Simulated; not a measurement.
# Ag4K4O4, PBE: a self-consistent calculation at fixed positions

Program: an electronic-structure code (development build), plane waves with its own PAW datasets. The cell is a known structure type with other elements put in, then strained and with its atoms displaced. It was generated, and needn't be a real material.

## Input

Lengths are in Å, energies in eV and positions fractional. Keys for the starting density, mixing and convergence are left out.

```yaml
crystal:
  lattice:
    - [-0.138848, -0.160071, 6.121869]
    - [4.801654, -4.787035, 3.078557]
    - [4.979125, 4.825658, -3.309137]
  atoms:
    - { symbol: Ag, position: [0.13301, 0.481652, 0.215539] }
    - { symbol: Ag, position: [0.385418, 0.216769, 0.500454] }
    - { symbol: Ag, position: [0.382106, 0.503744, 0.78676] }
    - { symbol: Ag, position: [0.116263, 0.763584, 0.481126] }
    - { symbol: K, position: [0.781653, 0.167671, 0.21012] }
    - { symbol: K, position: [0.049352, 0.203601, 0.809324] }
    - { symbol: K, position: [0.765488, 0.810243, 0.799302] }
    - { symbol: K, position: [0.430574, 0.811787, 0.19634] }
    - { symbol: O, position: [0.250689, 0.776682, 0.774859] }
    - { symbol: O, position: [0.953043, 0.784906, 0.212993] }
    - { symbol: O, position: [0.243588, 0.21151, 0.213643] }
    - { symbol: O, position: [0.547676, 0.216972, 0.796991] }
kpoints:
  mp_grid: { grid: [4, 3, 3], shift: [0.5, 0.0, 0.5] }
magnetization:
  spin_polarized: false
scf:
  occupations: { method: fermi_dirac }
  lower_state_search: "off"
hamiltonian:
  pseudopotentials: { kind: paw }
  xc: pbe
basis:
  ecutwfc: 420
```

## Result

- Free energy: -38780.6464 eV per cell, -3231.7205 eV per atom (its zero depends on the PAW datasets)
- Energy extrapolated to zero smearing: -38780.6462 eV per cell
- Valence electrons: 136
- k-points at the start of the run: 18
- Spin: not polarised

Electrons near each atom are the smooth valence density's integral over a sphere (radii in Å: Ag 1.40, K 1.40, O 0.95). The spheres may overlap, only waves up to 11 Å⁻¹ are summed, and the values aren't ionic charges.

| Atom | Electrons |
|---|---|
| Ag 1 | 18.59 |
| Ag 2 | 18.40 |
| Ag 3 | 18.66 |
| Ag 4 | 18.64 |
| K 5 | 7.85 |
| K 6 | 7.83 |
| K 7 | 7.83 |
| K 8 | 7.83 |
| O 9 | 5.68 |
| O 10 | 5.69 |
| O 11 | 5.72 |
| O 12 | 5.63 |

Long-wave Fourier components of the smooth valence density, as the integral over the cell of the density times exp(-iG·r), in electrons:

| h k l | d, Å | Re | Im |
|---|---|---|---|
| 0 0 1 | 6.812 | -11.9 | -2.26 |
| 0 1 0 | 6.770 | -12.8 | -0.97 |
| 1 0 -1 | 5.291 | 3.47 | 40.5 |
| 1 1 -1 | 5.261 | 1.09 | -38.5 |
| 1 1 0 | 5.077 | -0.27 | 42.4 |
| 1 0 0 | 5.008 | 1.35 | -43.7 |
| 0 1 1 | 4.886 | -7.76 | -3.17 |
| 0 1 -1 | 4.721 | -7.39 | 1.10 |
| 1 0 -2 | 3.660 | -1.83 | 3.86 |
| 1 1 -2 | 3.614 | 1.27 | -10.2 |
| 1 -1 -1 | 3.559 | 1.05 | 8.77 |
| 1 2 -1 | 3.531 | 0.88 | -2.94 |
| 1 2 0 | 3.506 | -3.03 | 5.77 |
| 1 1 1 | 3.439 | 0.73 | 4.47 |

This state isn't known to be the ground state.
